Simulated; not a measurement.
# Ag4As6I2, LDA: a self-consistent calculation at fixed positions

Program: an electronic-structure code (development build), plane waves with its own PAW datasets. The cell is a known structure type with other elements put in, at an estimated volume. It was generated, and needn't be a real material.

## Input

Lengths are in Å, energies in eV and positions fractional. Keys for the starting density, mixing and convergence are left out.

```yaml
crystal:
  lattice:
    - [4.220352, 4.791826, 0.0]
    - [4.220352, -4.791826, 0.0]
    - [1.59424, 0.0, -7.9784]
  atoms:
    - { symbol: Ag, position: [0.153, 0.847, 0.0] }
    - { symbol: Ag, position: [0.847, 0.153, 0.5] }
    - { symbol: Ag, position: [0.644, 0.36, 0.914] }
    - { symbol: Ag, position: [0.36, 0.644, 0.414] }
    - { symbol: As, position: [0.168, 0.074, 0.683] }
    - { symbol: As, position: [0.074, 0.168, 0.183] }
    - { symbol: As, position: [0.032, 0.452, 0.961] }
    - { symbol: As, position: [0.452, 0.032, 0.461] }
    - { symbol: As, position: [0.417, 0.323, 0.243] }
    - { symbol: As, position: [0.323, 0.417, 0.743] }
    - { symbol: I, position: [0.623, 0.883, 0.96] }
    - { symbol: I, position: [0.883, 0.623, 0.46] }
kpoints:
  mp_grid: { grid: [3, 3, 3], shift: [0.0, 0.0, 0.0] }
magnetization:
  spin_polarized: false
scf:
  occupations: { method: fermi_dirac }
  lower_state_search: "off"
hamiltonian:
  pseudopotentials: { kind: paw }
  xc: lda
basis:
  ecutwfc: 420
```

## Result

- Free energy: -73183.8373 eV per cell, -6098.6531 eV per atom (its zero depends on the PAW datasets)
- Energy extrapolated to zero smearing: -73183.6943 eV per cell
- Valence electrons: 200
- k-points at the start of the run: 10
- Spin: not polarised

Electrons near each atom are the smooth valence density's integral over a sphere (radii in Å: Ag 1.40, As 1.40, I 1.40). The spheres may overlap, only waves up to 11 Å⁻¹ are summed, and the values aren't ionic charges.

| Atom | Electrons |
|---|---|
| Ag 1 | 17.96 |
| Ag 2 | 17.96 |
| Ag 3 | 17.98 |
| Ag 4 | 17.98 |
| As 5 | 13.97 |
| As 6 | 13.97 |
| As 7 | 14.07 |
| As 8 | 14.07 |
| As 9 | 13.99 |
| As 10 | 13.99 |
| I 11 | 15.00 |
| I 12 | 15.00 |

Long-wave Fourier components of the smooth valence density, as its integral over the cell times exp(-iG·r), in electrons:

| h k l | d, Å | Re | Im |
|---|---|---|---|
| 0 1 0 | 6.264 | -0.14 | -22.5 |
| 1 0 0 | 6.264 | -0.14 | -22.5 |
| 0 1 1 | 5.325 | -3.01 | -0.89 |
| 1 0 1 | 5.325 | 3.01 | 0.89 |
| 1 -1 0 | 4.792 | 0.18 | 0.00 |
| 0 1 -1 | 4.606 | -9.73 | 2.77 |
| 1 0 -1 | 4.606 | 9.73 | -2.77 |
| 1 1 0 | 4.138 | 11.1 | -2.19 |
| 1 -1 1 | 4.108 | 4.99 | -13.3 |
| 1 -1 -1 | 4.108 | -4.99 | -13.3 |
| 0 0 2 | 3.989 | 47.2 | 29.7 |
| 0 1 2 | 3.617 | -4.97 | 8.78 |
| 1 0 2 | 3.617 | -4.97 | 8.78 |
| 1 1 2 | 3.203 | -10.0 | -5.68 |

This state isn't known to be the ground state.
